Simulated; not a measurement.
# Ag6RhTe2, HSE06: a self-consistent calculation at fixed positions

Program: an electronic-structure code (development build), plane waves with its own PAW datasets. The cell is a known structure type with other elements put in, at an estimated volume. It was generated, and needn't be a real material.

## Input

Lengths are in Å, energies in eV and positions fractional. Keys for the starting density, mixing and convergence are left out.

```yaml
crystal:
  lattice:
    - [3.876601, 6.714466, 0.0]
    - [-3.876601, 6.714466, 0.0]
    - [0.0, 0.0, 3.855405]
  atoms:
    - { symbol: Ag, position: [0.242, 0.758, 0.0] }
    - { symbol: Ag, position: [0.758, 0.0, 0.0] }
    - { symbol: Ag, position: [0.0, 0.242, 0.0] }
    - { symbol: Ag, position: [0.6068, 0.3932, 0.5] }
    - { symbol: Ag, position: [0.3932, 0.0, 0.5] }
    - { symbol: Ag, position: [0.0, 0.6068, 0.5] }
    - { symbol: Rh, position: [0.0, 0.0, 0.5] }
    - { symbol: Te, position: [0.3333, 0.3334, 0.0] }
    - { symbol: Te, position: [0.6667, 0.6666, 0.0] }
kpoints:
  mp_grid: { grid: [2, 2, 3], shift: [0, 0, 0] }
magnetization:
  spin_polarized: false
scf:
  occupations: { method: fermi_dirac, width: 0.0532 }
hamiltonian:
  pseudopotentials: { kind: paw }
  xc: hse06
basis:
  ecutwfc: 420
```

## Result

The hybrid ran on the mesh above. Its free energy and density were then corrected to a 3×3×5 mesh, by adding the change that a PBE run showed between the two meshes.

- Free energy: -65934.0140 eV per cell, -7326.0016 eV per atom (its zero depends on the PAW datasets)
- Valence electrons: 163
- k-points at the start of the run: 6
- Spin: not polarised

Electrons near each atom are the smooth valence density's integral over a sphere (radii in Å: Ag 1.40, Rh 1.40, Te 1.40). The spheres may overlap, only waves up to 11 Å⁻¹ are summed, and the values aren't ionic charges.

| Atom | Electrons |
|---|---|
| Ag 1 | 18.01 |
| Ag 2 | 18.01 |
| Ag 3 | 18.01 |
| Ag 4 | 17.89 |
| Ag 5 | 17.89 |
| Ag 6 | 17.89 |
| Rh 7 | 16.22 |
| Te 8 | 14.03 |
| Te 9 | 14.03 |

Long-wave Fourier components of the smooth valence density, as its integral over the cell times exp(-iG·r), in electrons:

| h k l | d, Å | Re | Im |
|---|---|---|---|
| 0 1 0 | 6.715 | 10.7 | 0.00 |
| 1 1 0 | 6.715 | 10.7 | 0.00 |
| 1 0 0 | 6.715 | 10.7 | 0.00 |
| 1 2 0 | 3.877 | 2.66 | -4.72 |
| 1 -1 0 | 3.877 | 2.66 | -4.72 |
| 2 1 0 | 3.877 | 2.66 | 4.72 |
| 0 0 1 | 3.855 | 9.79 | 0.00 |
| 0 2 0 | 3.357 | 7.80 | 0.00 |
| 2 2 0 | 3.357 | 7.78 | 0.00 |
| 2 0 0 | 3.357 | 7.78 | 0.00 |
| 0 1 1 | 3.343 | 0.71 | 0.00 |
| 0 1 -1 | 3.343 | 0.71 | 0.00 |
| 1 0 1 | 3.343 | 0.72 | 0.00 |
| 1 0 -1 | 3.343 | 0.72 | 0.00 |

This state isn't known to be the ground state.
